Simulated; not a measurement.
# ONH, PBE: a self-consistent calculation at fixed positions

Program: an electronic-structure code (development build), plane waves with its own PAW datasets. The system is an isolated atom, molecule or cluster in a periodic box.

## Input

Lengths are in Å, energies in eV and positions fractional. Keys for the starting density, mixing and convergence are left out.

```yaml
crystal:
  lattice:
    - [11.634215, 0.0, 0.0]
    - [0.0, 10.329266, 0.0]
    - [0.0, 0.0, 10.588469]
  atoms:
    - { symbol: O, position: [0.575247776, 0.521586657, 0.466701918] }
    - { symbol: "N", position: [0.486576103, 0.506134947, 0.533298082] }
    - { symbol: H, position: [0.424752224, 0.478413343, 0.486099355] }
kpoints:
  mp_grid: { grid: [1, 1, 1], shift: [0.0, 0.0, 0.0] }
magnetization:
  spin_polarized: false
scf:
  occupations: { method: gaussian, width: 0.1189 }
  lower_state_search: "off"
hamiltonian:
  pseudopotentials: { kind: paw }
  xc: pbe
basis:
  ecutwfc: 420
```

## Result

- Free energy: -963.3368 eV per cell, -321.1123 eV per atom (its zero depends on the PAW datasets)
- Energy extrapolated to zero smearing: -963.3368 eV per cell
- Valence electrons: 12
- k-points at the start of the run: 1
- Spin: not polarised

Electrons near each atom are the smooth valence density's integral over a sphere (radii in Å: O 0.95, N 1.02, H 0.66). The spheres may overlap, only waves up to 11 Å⁻¹ are summed, and the values aren't ionic charges.

| Atom | Electrons |
|---|---|
| O 1 | 5.79 |
| N 2 | 5.52 |
| H 3 | 1.18 |

Long-wave Fourier components of the smooth valence density, as its integral over the cell times exp(-iG·r), in electrons:

| h k l | d, Å | Re | Im |
|---|---|---|---|
| 1 0 0 | 11.634 | -10.9 | 1.98 |
| 0 0 1 | 10.588 | -11.3 | -0.23 |
| 0 1 0 | 10.329 | -11.5 | 0.91 |
| 1 0 1 | 7.831 | 10.9 | -1.78 |
| 1 0 -1 | 7.831 | 9.66 | -1.97 |
| 1 1 0 | 7.724 | 10.1 | -2.70 |
| 1 -1 0 | 7.724 | 10.9 | -1.10 |
| 0 1 1 | 7.394 | 11.0 | -0.64 |
| 0 1 -1 | 7.394 | 10.8 | -1.07 |
| 1 1 1 | 6.240 | -10.2 | 2.54 |
| 1 1 -1 | 6.240 | -8.84 | 2.57 |
| 1 -1 1 | 6.240 | -10.8 | 0.87 |
| 1 -1 -1 | 6.240 | -9.74 | 1.21 |
| 2 0 0 | 5.817 | 8.08 | -3.18 |

This state isn't known to be the ground state.
